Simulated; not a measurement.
# Li2CaF8Hf, PBE: a self-consistent calculation at fixed positions

Program: an electronic-structure code (development build), plane waves with its own PAW datasets. The cell is strained, with displaced atoms. It was generated, and needn't be a real material.

## Input

Lengths are in Å, energies in eV and positions fractional. Keys for the starting density, mixing and convergence are left out.

```yaml
crystal:
  lattice:
    - [0.001079, 5.153988, 0.002562]
    - [5.151818, 0.001079, 0.000259]
    - [2.576181, 2.574893, -5.305526]
  atoms:
    - { symbol: Li, position: [0.501812, 0.495428, 0.99198] }
    - { symbol: Ca, position: [0.982688, 0.990358, 0.004248] }
    - { symbol: F, position: [0.556135, 0.699523, 0.172986] }
    - { symbol: F, position: [0.310192, 0.745829, 0.809017] }
    - { symbol: F, position: [0.266938, 0.117147, 0.17864] }
    - { symbol: F, position: [0.860964, 0.432012, 0.831524] }
    - { symbol: F, position: [0.002986, 0.604098, 0.358538] }
    - { symbol: F, position: [0.386657, 0.374884, 0.631824] }
    - { symbol: F, position: [0.631397, 0.028731, 0.363966] }
    - { symbol: F, position: [0.975836, 0.988514, 0.637292] }
    - { symbol: Hf, position: [0.261902, 0.755747, 0.497282] }
    - { symbol: Li, position: [0.753335, 0.260279, 0.496881] }
kpoints:
  mp_grid: { grid: [4, 4, 4], shift: [0.0, 0.0, 0.0] }
magnetization:
  spin_polarized: false
scf:
  occupations: { method: fermi_dirac, width: 0.0602 }
  lower_state_search: "off"
hamiltonian:
  pseudopotentials: { kind: paw }
  xc: pbe
basis:
  ecutwfc: 420
```

## Result

- Free energy: -24434.9570 eV per cell, -2036.2464 eV per atom (its zero depends on the PAW datasets)
- Energy extrapolated to zero smearing: -24434.9570 eV per cell
- Valence electrons: 98
- k-points at the start of the run: 36
- Spin: not polarised

Electrons near each atom are the smooth valence density's integral over a sphere (radii in Å: Li 1.40, Ca 1.40, F 0.96, Hf 1.40). The spheres may overlap, only waves up to 11 Å⁻¹ are summed, and the values aren't ionic charges.

| Atom | Electrons |
|---|---|
| Li 1 | 3.73 |
| Ca 2 | 8.51 |
| F 3 | 6.76 |
| F 4 | 6.76 |
| F 5 | 6.75 |
| F 6 | 6.74 |
| F 7 | 6.75 |
| F 8 | 6.77 |
| F 9 | 6.78 |
| F 10 | 6.76 |
| Hf 11 | 24.23 |
| Li 12 | 3.56 |

Long-wave Fourier components of the smooth valence density, as its integral over the cell times exp(-iG·r), in electrons:

| h k l | d, Å | Re | Im |
|---|---|---|---|
| 0 0 1 | 5.307 | -19.8 | -0.63 |
| 1 0 0 | 4.638 | 2.17 | -21.8 |
| 0 1 0 | 4.635 | 5.52 | 23.5 |
| 0 1 1 | 4.635 | 4.02 | -22.8 |
| 1 0 1 | 4.635 | 5.60 | 24.0 |
| 1 1 1 | 3.644 | -13.1 | 3.21 |
| 1 -1 0 | 3.643 | -14.0 | 0.56 |
| 1 1 0 | 3.005 | 24.3 | -2.72 |
| 1 -1 -1 | 3.004 | 23.9 | -1.05 |
| 1 1 2 | 3.003 | 23.7 | -0.20 |
| 1 -1 1 | 3.002 | 23.5 | -0.60 |
| 1 0 -1 | 2.918 | -1.03 | 8.14 |
| 0 1 -1 | 2.917 | -2.88 | -6.00 |
| 0 1 2 | 2.916 | -1.60 | 4.55 |

This state isn't known to be the ground state.
